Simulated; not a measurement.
# Cs, r2SCAN with spin-orbit coupling: a self-consistent calculation at fixed positions

Program: an electronic-structure code (development build), plane waves with its own PAW datasets. The cell is a known structure type with other elements put in, then strained and with its atoms displaced. It was generated, and needn't be a real material.

## Input

Lengths are in Å, energies in eV and positions fractional. Keys for the starting density, mixing and convergence are left out.

```yaml
crystal:
  lattice:
    - [-2.927469, 2.953778, 2.986783]
    - [2.926041, -2.900777, 2.932353]
    - [2.929097, 2.902404, -2.933782]
  atoms:
    - { symbol: Cs, position: [0.942547, 0.89961, 0.961012] }
kpoints:
  mp_grid: { grid: [4, 4, 4], shift: [0.5, 0.0, 0.0] }
magnetization:
  noncollinear: true
  spin_orbit: true
scf:
  occupations: { method: fermi_dirac }
hamiltonian:
  pseudopotentials: { kind: paw_fr }
  xc: r2scan
basis:
  ecutwfc: 500
```

## Result

- Free energy: -5673.0785 eV per cell, -5673.0785 eV per atom (its zero depends on the PAW datasets)
- Energy extrapolated to zero smearing: -5673.0569 eV per cell
- Valence electrons: 9
- k-points at the start of the run: 32
- Spin: spinor wavefunctions, with every site's spin moment under 0.01 μB

Electrons near each atom are the smooth valence density's integral over a sphere (radii in Å: Cs 1.40). The spheres may overlap, only waves up to 11 Å⁻¹ are summed, and the values aren't ionic charges.

| Atom | Electrons |
|---|---|
| Cs 1 | 6.66 |

Long-wave Fourier components of the smooth valence density, as its integral over the cell times exp(-iG·r), in electrons:

| h k l | d, Å | Re | Im |
|---|---|---|---|
| 1 0 0 | 4.200 | 4.53 | 1.71 |
| 1 0 -1 | 4.163 | 4.78 | 0.56 |
| 0 1 0 | 4.161 | 3.88 | 2.83 |
| 0 0 1 | 4.141 | 4.64 | 1.16 |
| 1 -1 0 | 4.139 | 4.61 | -1.27 |
| 0 1 -1 | 4.125 | 4.41 | 1.79 |
| 1 1 -1 | 2.959 | 2.15 | 1.99 |
| 1 -1 1 | 2.928 | 2.87 | -0.07 |
| 1 -1 -1 | 2.928 | 2.50 | -1.41 |
| 2 0 -1 | 2.422 | 1.51 | 0.78 |
| 1 1 0 | 2.422 | 0.93 | 1.42 |
| 1 0 1 | 2.409 | 1.37 | 0.95 |
| 2 -1 0 | 2.409 | 1.65 | 0.15 |
| 0 1 1 | 2.402 | 1.05 | 1.26 |

This state isn't known to be the ground state.
